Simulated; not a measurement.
# Nb2S2C, r2SCAN: a self-consistent calculation at fixed positions

Program: an electronic-structure code (development build), plane waves with its own PAW datasets. The cell is strained, with displaced atoms. It was generated, and needn't be a real material.

## Input

Lengths are in Å, energies in eV and positions fractional. Keys for the starting density, mixing and convergence are left out.

```yaml
crystal:
  lattice:
    - [3.31084, -0.063445, 0.004437]
    - [-1.710365, 2.767613, -0.028132]
    - [0.011601, -0.078234, 8.724878]
  atoms:
    - { symbol: Nb, position: [0.325255, 0.659019, 0.154373] }
    - { symbol: Nb, position: [0.620272, 0.27832, 0.864934] }
    - { symbol: S, position: [0.32152, 0.632655, 0.665768] }
    - { symbol: S, position: [0.653063, 0.32586, 0.327059] }
    - { symbol: C, position: [0.023474, 0.983031, 0.99796] }
kpoints:
  mp_grid: { grid: [6, 7, 2], shift: [0.5, 0.0, 0.5] }
magnetization:
  spin_polarized: false
scf:
  occupations: { method: gaussian, width: 0.0864 }
  lower_state_search: "off"
hamiltonian:
  pseudopotentials: { kind: paw }
  xc: r2scan
basis:
  ecutwfc: 500
```

## Result

- Free energy: -11195.0605 eV per cell, -2239.0121 eV per atom (its zero depends on the PAW datasets)
- Energy extrapolated to zero smearing: -11195.0575 eV per cell
- Valence electrons: 42
- k-points at the start of the run: 42
- Spin: not polarised

Electrons near each atom are the smooth valence density's integral over a sphere (radii in Å: Nb 1.40, S 1.32, C 1.06). The spheres may overlap, only waves up to 11 Å⁻¹ are summed, and the values aren't ionic charges.

| Atom | Electrons |
|---|---|
| Nb 1 | 11.60 |
| Nb 2 | 11.59 |
| S 3 | 5.36 |
| S 4 | 5.59 |
| C 5 | 4.01 |

Long-wave Fourier components of the smooth valence density, as the integral over the cell of the density times exp(-iG·r), in electrons:

| h k l | d, Å | Re | Im |
|---|---|---|---|
| 0 0 1 | 8.724 | 13.0 | -0.95 |
| 0 0 2 | 4.362 | -5.61 | 0.41 |
| 0 0 3 | 2.908 | -4.41 | 2.60 |
| 1 -1 0 | 2.881 | -6.61 | -0.33 |
| 1 0 0 | 2.783 | -7.46 | -1.77 |
| 1 -1 1 | 2.745 | 3.69 | -0.78 |
| 0 1 0 | 2.734 | -4.67 | -0.98 |
| 1 -1 -1 | 2.727 | -5.51 | -1.35 |
| 1 0 -1 | 2.657 | 2.85 | 0.21 |
| 1 0 1 | 2.646 | -5.35 | -1.15 |
| 0 1 -1 | 2.623 | -4.57 | -2.20 |
| 0 1 1 | 2.595 | 5.94 | 0.78 |
| 1 -1 2 | 2.417 | 14.7 | -1.85 |
| 1 -1 -2 | 2.392 | -6.89 | -1.02 |

This state isn't known to be the ground state.
